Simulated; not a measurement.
# TbKS2, LC-ωPBE: a self-consistent calculation at fixed positions

Program: an electronic-structure code (development build), plane waves with its own PAW datasets. The cell is a known structure type with other elements put in, at an estimated volume. It was generated, and needn't be a real material.

## Input

Lengths are in Å, energies in eV and positions fractional. Keys for the starting density, mixing and convergence are left out.

```yaml
crystal:
  lattice:
    - [3.99258108, 0.0, 0.0]
    - [-1.99629054, 3.45767772, 0.0]
    - [-1.99629054, 1.15255957, 7.08644376]
  atoms:
    - { symbol: Tb, position: [0.5, 0.5, 0.5], spin: 6.0 }
    - { symbol: K, position: [0.0, 0.0, 0.0] }
    - { symbol: S, position: [0.23536, 0.76464, 0.70608] }
    - { symbol: S, position: [0.76464, 0.23536, 0.29392] }
kpoints:
  mp_grid: { grid: [3, 3, 2], shift: [0, 0, 0] }
magnetization:
  spin_polarized: true
scf:
  occupations: { method: methfessel_paxton, width: 0.0113 }
hamiltonian:
  pseudopotentials: { kind: paw }
  xc: lc_wpbe
basis:
  ecutwfc: 420
```

## Result

The hybrid ran on the mesh above. Its free energy and density were then corrected to a 5×5×3 mesh, by adding the change that a PBE run showed between the two meshes.

- Free energy: -13292.4204 eV per cell, -3323.1051 eV per atom (its zero depends on the PAW datasets)
- Valence electrons: 40
- k-points at the start of the run: 8
- Spin: collinear
- Total spin moment of the cell: about 6.0 μB

Electrons near each atom are the smooth valence density's integral over a sphere (radii in Å: Tb 1.40, K 1.40, S 1.32). The spheres may overlap, only waves up to 11 Å⁻¹ are summed, and the values aren't ionic charges. The spin moments are the program's own, from other spheres that don't overlap.

| Atom | Electrons | Spin moment, μB |
|---|---|---|
| Tb 1 | 16.60 | 5.96 |
| K 2 | 7.87 | 0.00 |
| S 3 | 5.50 | -0.01 |
| S 4 | 5.50 | -0.01 |

Long-wave Fourier components of the smooth valence density, as its integral over the cell times exp(-iG·r), in electrons:

| h k l | d, Å | Re | Im |
|---|---|---|---|
| 0 0 1 | 7.086 | -11.9 | 0.00 |
| 0 0 2 | 3.543 | 12.6 | 0.00 |
| 0 1 0 | 3.413 | -6.22 | 0.00 |
| 1 0 0 | 3.413 | -6.22 | 0.00 |
| 1 -1 -1 | 3.413 | -6.22 | 0.00 |
| 1 -1 0 | 3.288 | 11.5 | 0.00 |
| 0 1 1 | 3.288 | 11.5 | 0.00 |
| 1 0 -1 | 3.288 | 11.5 | 0.00 |
| 0 1 -1 | 2.898 | 20.8 | 0.00 |
| 1 0 1 | 2.898 | 20.8 | 0.00 |
| 1 -1 -2 | 2.898 | 20.8 | 0.00 |
| 1 -1 1 | 2.683 | -3.98 | 0.00 |
| 0 1 2 | 2.683 | -3.98 | 0.00 |
| 1 0 -2 | 2.683 | -3.98 | 0.00 |

This state isn't known to be the ground state. A hybrid can settle in a wrong state on a partly filled d or f shell, so these values are doubtful.
